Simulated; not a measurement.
# F6TlCs3O, r2SCAN: a self-consistent calculation at fixed positions

Program: an electronic-structure code (development build), plane waves with its own PAW datasets. The cell is a crystal's, with a point defect. It was generated, and needn't be a real material.

## Input

Lengths are in Å, energies in eV and positions fractional. Keys for the starting density, mixing and convergence are left out.

```yaml
crystal:
  lattice:
    - [-0.00831, 6.965165, 0.027428]
    - [6.954152, -0.00831, 0.00933]
    - [3.466298, 3.458957, -4.917229]
  atoms:
    - { symbol: F, position: [0.002259, 0.298018, 0.989359] }
    - { symbol: F, position: [0.280568, 0.003081, 0.003606] }
    - { symbol: F, position: [0.995432, 0.708354, 0.018446] }
    - { symbol: F, position: [0.716599, 0.0034, 0.996359] }
    - { symbol: Tl, position: [0.980939, 0.001696, 0.009814] }
    - { symbol: F, position: [0.216544, 0.206357, 0.568845] }
    - { symbol: F, position: [0.793112, 0.790796, 0.414713] }
    - { symbol: Cs, position: [0.498134, 0.495612, 0.011116] }
    - { symbol: Cs, position: [0.736663, 0.242726, 0.508949] }
    - { symbol: Cs, position: [0.243332, 0.749961, 0.486811] }
    - { symbol: O, position: [0.85902, 0.712694, 0.008414] }
kpoints:
  mp_grid: { grid: [3, 3, 4], shift: [0.0, 0.5, 0.0] }
magnetization:
  spin_polarized: false
scf:
  occupations: { method: fermi_dirac }
  lower_state_search: "off"
hamiltonian:
  pseudopotentials: { kind: paw }
  xc: r2scan
basis:
  ecutwfc: 500
```

## Result

- Free energy: -33934.7242 eV per cell, -3084.9749 eV per atom (its zero depends on the PAW datasets)
- Energy extrapolated to zero smearing: -33934.7241 eV per cell
- Valence electrons: 88
- k-points at the start of the run: 19
- Spin: not polarised

Electrons near each atom are the smooth valence density's integral over a sphere (radii in Å: F 0.96, Tl 1.40, Cs 1.40, O 0.95). The spheres may overlap, only waves up to 11 Å⁻¹ are summed, and the values aren't ionic charges.

| Atom | Electrons |
|---|---|
| F 1 | 6.77 |
| F 2 | 6.75 |
| F 3 | 8.22 |
| F 4 | 6.82 |
| Tl 5 | 12.03 |
| F 6 | 6.72 |
| F 7 | 6.76 |
| Cs 8 | 6.69 |
| Cs 9 | 6.70 |
| Cs 10 | 6.70 |
| O 11 | 7.56 |

Long-wave Fourier components of the smooth valence density, as its integral over the cell times exp(-iG·r), in electrons:

| h k l | d, Å | Re | Im |
|---|---|---|---|
| 1 0 0 | 5.712 | 20.9 | 5.54 |
| 0 1 0 | 5.692 | 16.3 | 4.76 |
| 0 1 1 | 5.678 | 17.4 | 4.87 |
| 1 0 1 | 5.670 | 20.6 | 5.05 |
| 0 0 1 | 4.936 | 23.8 | -2.30 |
| 1 -1 0 | 4.927 | 14.5 | -4.05 |
| 1 1 1 | 4.915 | 6.63 | 1.92 |
| 1 1 0 | 3.496 | -1.19 | 3.72 |
| 1 -1 -1 | 3.493 | 7.80 | -0.69 |
| 2 0 1 | 3.482 | 31.1 | 6.62 |
| 1 -1 1 | 3.481 | 5.09 | -3.29 |
| 0 2 1 | 3.477 | 28.6 | -1.08 |
| 1 1 2 | 3.470 | 0.26 | 1.82 |
| 1 0 -1 | 2.984 | 8.36 | 5.46 |

This state isn't known to be the ground state.
